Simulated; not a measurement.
# WCl6, a composed functional: a self-consistent calculation at fixed positions

Program: an electronic-structure code (development build), plane waves with its own PAW datasets. The cell matches entry 1537510 of the Crystallography Open Database, at 0.999 times its volume per atom.

## Input

Lengths are in Å, energies in eV and positions fractional. Keys for the starting density, mixing and convergence are left out.

```yaml
crystal:
  lattice:
    - [3.043358, 5.271249, 0.0]
    - [-3.043358, 5.271249, 0.0]
    - [-3.043358, 1.75708, 5.558828]
  atoms:
    - { symbol: W, position: [0.0, 0.0, 0.0] }
    - { symbol: Cl, position: [0.375, 0.84, 0.24] }
    - { symbol: Cl, position: [0.785, 0.135, 0.24] }
    - { symbol: Cl, position: [0.08, 0.545, 0.24] }
    - { symbol: Cl, position: [0.625, 0.16, 0.76] }
    - { symbol: Cl, position: [0.215, 0.865, 0.76] }
    - { symbol: Cl, position: [0.92, 0.455, 0.76] }
kpoints:
  mp_grid: { grid: [4, 4, 3], shift: [0.0, 0.5, 0.5] }
magnetization:
  spin_polarized: false
scf:
  occupations: { method: methfessel_paxton, width: 0.1191 }
  lower_state_search: "off"
hamiltonian:
  pseudopotentials: { kind: paw }
  xc: { exchange: rpw86, correlation: pbe }
basis:
  ecutwfc: 420
```

## Result

- Free energy: -17033.8820 eV per cell, -2433.4117 eV per atom (its zero depends on the PAW datasets)
- Energy extrapolated to zero smearing: -17033.8820 eV per cell
- Valence electrons: 56
- k-points at the start of the run: 24
- Spin: not polarised

Electrons near each atom are the smooth valence density's integral over a sphere (radii in Å: W 1.40, Cl 1.28). The spheres may overlap, only waves up to 11 Å⁻¹ are summed, and the values aren't ionic charges.

| Atom | Electrons |
|---|---|
| W 1 | 12.83 |
| Cl 2 | 6.29 |
| Cl 3 | 6.29 |
| Cl 4 | 6.29 |
| Cl 5 | 6.29 |
| Cl 6 | 6.29 |
| Cl 7 | 6.29 |

Long-wave Fourier components of the smooth valence density, as its integral over the cell times exp(-iG·r), in electrons:

| h k l | d, Å | Re | Im |
|---|---|---|---|
| 0 0 1 | 5.559 | 13.3 | 0.00 |
| 1 1 0 | 5.026 | 14.8 | 0.00 |
| 0 1 1 | 5.026 | 14.8 | 0.00 |
| 1 0 0 | 5.026 | 14.8 | 0.00 |
| 1 1 1 | 4.456 | 12.3 | 0.00 |
| 0 1 0 | 4.456 | 12.3 | 0.00 |
| 1 0 -1 | 4.456 | 12.3 | 0.00 |
| 0 1 2 | 3.270 | 6.25 | 0.00 |
| 1 0 1 | 3.270 | 6.25 | 0.00 |
| 1 1 -1 | 3.270 | 6.25 | 0.00 |
| 1 2 1 | 3.043 | -2.66 | 0.00 |
| 1 -1 -1 | 3.043 | -2.66 | 0.00 |
| 2 1 0 | 3.043 | -2.66 | 0.00 |
| 1 0 -2 | 2.818 | 4.26 | 0.00 |

This state isn't known to be the ground state.
